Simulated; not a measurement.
# P2Sr3O8, PBEsol: a self-consistent calculation at fixed positions

Program: an electronic-structure code (development build), plane waves with its own PAW datasets. The cell matches entry 1544727 of the Crystallography Open Database, at 0.993 times its volume per atom.

## Input

Lengths are in Å, energies in eV and positions fractional. Keys for the starting density, mixing and convergence are left out.

```yaml
crystal:
  lattice:
    - [5.377423, 0.0, 0.0]
    - [-2.688712, 4.656992, 0.0]
    - [-2.688712, 1.552331, 6.57949]
  atoms:
    - { symbol: P, position: [0.4065, 0.5935, 0.2195] }
    - { symbol: P, position: [0.5935, 0.4065, 0.7805] }
    - { symbol: Sr, position: [0.0, 0.0, 0.0] }
    - { symbol: Sr, position: [0.20653, 0.79347, 0.61959] }
    - { symbol: Sr, position: [0.79347, 0.20653, 0.38041] }
    - { symbol: O, position: [0.3296, 0.6704, 0.9888] }
    - { symbol: O, position: [0.6704, 0.3296, 0.0112] }
    - { symbol: O, position: [0.2766, 0.7234, 0.2987] }
    - { symbol: O, position: [0.2766, 0.2545, 0.2987] }
    - { symbol: O, position: [0.7455, 0.7234, 0.2987] }
    - { symbol: O, position: [0.7234, 0.2766, 0.7013] }
    - { symbol: O, position: [0.2545, 0.2766, 0.7013] }
    - { symbol: O, position: [0.7234, 0.7455, 0.7013] }
kpoints:
  mp_grid: { grid: [4, 4, 3], shift: [0.5, 0.5, 0.0] }
magnetization:
  spin_polarized: false
scf:
  occupations: { method: gaussian, width: 0.0562 }
  lower_state_search: "off"
hamiltonian:
  pseudopotentials: { kind: paw }
  xc: pbesol
basis:
  ecutwfc: 420
```

## Result

- Free energy: -16461.7900 eV per cell, -1266.2915 eV per atom (its zero depends on the PAW datasets)
- Energy extrapolated to zero smearing: -16461.7900 eV per cell
- Valence electrons: 88
- k-points at the start of the run: 16
- Spin: not polarised

Electrons near each atom are the smooth valence density's integral over a sphere (radii in Å: P 1.39, Sr 1.40, O 0.95). The spheres may overlap, only waves up to 11 Å⁻¹ are summed, and the values aren't ionic charges.

| Atom | Electrons |
|---|---|
| P 1 | 9.88 |
| P 2 | 9.88 |
| Sr 3 | 8.05 |
| Sr 4 | 8.06 |
| Sr 5 | 8.06 |
| O 6 | 5.89 |
| O 7 | 5.89 |
| O 8 | 5.89 |
| O 9 | 5.89 |
| O 10 | 5.89 |
| O 11 | 5.89 |
| O 12 | 5.89 |
| O 13 | 5.89 |

Long-wave Fourier components of the smooth valence density, as its integral over the cell times exp(-iG·r), in electrons:

| h k l | d, Å | Re | Im |
|---|---|---|---|
| 0 0 1 | 6.580 | -1.17 | 0.00 |
| 0 1 0 | 4.532 | -3.50 | 0.00 |
| 1 0 0 | 4.532 | -3.50 | 0.00 |
| 1 -1 -1 | 4.532 | -3.50 | 0.00 |
| 0 1 1 | 4.212 | 2.79 | 0.00 |
| 1 0 -1 | 4.212 | 2.79 | 0.00 |
| 1 -1 0 | 4.212 | 2.79 | 0.00 |
| 0 1 -1 | 3.387 | -4.49 | 0.00 |
| 1 0 1 | 3.387 | -4.49 | 0.00 |
| 1 -1 -2 | 3.387 | -4.49 | 0.00 |
| 0 0 2 | 3.290 | -11.5 | 0.00 |
| 0 1 2 | 3.011 | 8.95 | 0.00 |
| 1 0 -2 | 3.011 | 8.95 | 0.00 |
| 1 -1 1 | 3.011 | 8.95 | 0.00 |

This state isn't known to be the ground state.
